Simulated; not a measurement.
# MgPd3, PBE: a self-consistent calculation at fixed positions

Program: an electronic-structure code (development build), plane waves with its own PAW datasets. The cell is a known structure type with other elements put in, then strained and with its atoms displaced. It was generated, and needn't be a real material.

## Input

Lengths are in Å, energies in eV and positions fractional. Keys for the starting density, mixing and convergence are left out.

```yaml
crystal:
  lattice:
    - [3.769524, 0.005175, -0.009345]
    - [0.005175, 3.768183, -0.00585]
    - [-0.00896, -0.005609, 3.627931]
  atoms:
    - { symbol: Mg, position: [0.982758, 0.934845, 0.018539] }
    - { symbol: Pd, position: [0.437397, 0.541409, 0.016881] }
    - { symbol: Pd, position: [0.02736, 0.491086, 0.515771] }
    - { symbol: Pd, position: [0.459063, 0.942922, 0.48263] }
kpoints:
  mp_grid: { grid: [5, 5, 5], shift: [0.5, 0.0, 0.0] }
magnetization:
  spin_polarized: false
scf:
  occupations: { method: fermi_dirac }
  lower_state_search: "off"
hamiltonian:
  pseudopotentials: { kind: paw }
  xc: pbe
basis:
  ecutwfc: 420
```

## Result

- Free energy: -22840.4618 eV per cell, -5710.1154 eV per atom (its zero depends on the PAW datasets)
- Energy extrapolated to zero smearing: -22840.4072 eV per cell
- Valence electrons: 64
- k-points at the start of the run: 63
- Spin: not polarised

Electrons near each atom are the smooth valence density's integral over a sphere (radii in Å: Mg 1.40, Pd 1.40). The spheres may overlap, only waves up to 11 Å⁻¹ are summed, and the values aren't ionic charges.

| Atom | Electrons |
|---|---|
| Mg 1 | 9.92 |
| Pd 2 | 18.06 |
| Pd 3 | 17.91 |
| Pd 4 | 17.96 |

Long-wave Fourier components of the smooth valence density, as its integral over the cell times exp(-iG·r), in electrons:

| h k l | d, Å | Re | Im |
|---|---|---|---|
| 1 0 0 | 3.769 | -4.44 | -10.1 |
| 0 1 0 | 3.768 | -6.72 | 10.7 |
| 0 0 1 | 3.628 | -5.51 | -2.45 |
| 1 1 0 | 2.669 | -2.75 | -0.12 |
| 1 -1 0 | 2.661 | -5.94 | 7.77 |
| 1 0 -1 | 2.620 | -2.67 | -1.21 |
| 0 1 -1 | 2.618 | -4.27 | 4.02 |
| 0 1 1 | 2.610 | -2.16 | 0.55 |
| 1 0 1 | 2.607 | -3.54 | 3.44 |
| 1 1 -1 | 2.155 | 28.2 | 9.35 |
| 1 -1 -1 | 2.147 | 27.9 | 1.78 |
| 1 -1 1 | 2.144 | 28.3 | -0.72 |
| 1 1 1 | 2.144 | 27.7 | 6.22 |
| 2 0 0 | 1.885 | 22.3 | 6.94 |

This state isn't known to be the ground state.
